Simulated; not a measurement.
# Ga2P2Ge, a composed functional: a self-consistent calculation at fixed positions

Program: an electronic-structure code (development build), plane waves with its own PAW datasets. The cell is a crystal's, with a point defect. It was generated, and needn't be a real material.

## Input

Lengths are in Å, energies in eV and positions fractional. Keys for the starting density, mixing and convergence are left out.

```yaml
crystal:
  lattice:
    - [-2.97144, 0.058772, 2.922315]
    - [2.944708, -0.011922, 2.895583]
    - [-0.070694, 5.874768, 0.04685]
  atoms:
    - { symbol: Ga, position: [0.000765, 0.994234, 0.009205] }
    - { symbol: Ga, position: [0.479867, 0.501859, 0.50453] }
    - { symbol: P, position: [0.007589, 0.482822, 0.241796] }
    - { symbol: P, position: [0.486676, 0.975311, 0.758711] }
    - { symbol: Ge, position: [0.526417, 0.533857, 0.999015] }
kpoints:
  mp_grid: { grid: [4, 4, 3], shift: [0.5, 0.5, 0.0] }
magnetization:
  spin_polarized: false
scf:
  occupations: { method: fermi_dirac }
  lower_state_search: "off"
hamiltonian:
  pseudopotentials: { kind: paw }
  xc: { exchange: slater, correlation: pbe }
basis:
  ecutwfc: 420
```

## Result

- Free energy: -12945.3552 eV per cell, -2589.0710 eV per atom (its zero depends on the PAW datasets)
- Energy extrapolated to zero smearing: -12945.3233 eV per cell
- Valence electrons: 50
- k-points at the start of the run: 24
- Spin: not polarised

Electrons near each atom are the smooth valence density's integral over a sphere (radii in Å: Ga 1.40, P 1.39, Ge 1.40). The spheres may overlap, only waves up to 11 Å⁻¹ are summed, and the values aren't ionic charges.

| Atom | Electrons |
|---|---|
| Ga 1 | 12.12 |
| Ga 2 | 11.98 |
| P 3 | 4.55 |
| P 4 | 4.57 |
| Ge 5 | 13.10 |

Long-wave Fourier components of the smooth valence density, as its integral over the cell times exp(-iG·r), in electrons:

| h k l | d, Å | Re | Im |
|---|---|---|---|
| 0 0 1 | 5.873 | 12.8 | -0.26 |
| 1 0 0 | 4.166 | -11.0 | 0.10 |
| 0 1 0 | 4.129 | -11.0 | 2.98 |
| 1 0 1 | 3.444 | 9.13 | -2.47 |
| 0 1 -1 | 3.386 | 9.71 | -1.01 |
| 0 1 1 | 3.369 | 8.54 | 5.78 |
| 1 0 -1 | 3.353 | 8.82 | 7.96 |
| 1 -1 0 | 2.957 | 24.1 | 1.70 |
| 0 0 2 | 2.937 | 24.1 | -1.40 |
| 1 1 0 | 2.909 | 23.3 | -2.67 |
| 1 -1 1 | 2.667 | 8.88 | -1.28 |
| 1 1 1 | 2.623 | 8.39 | -4.15 |
| 1 -1 -1 | 2.616 | 8.73 | -0.86 |
| 1 1 -1 | 2.590 | 7.83 | -3.81 |

This state isn't known to be the ground state.
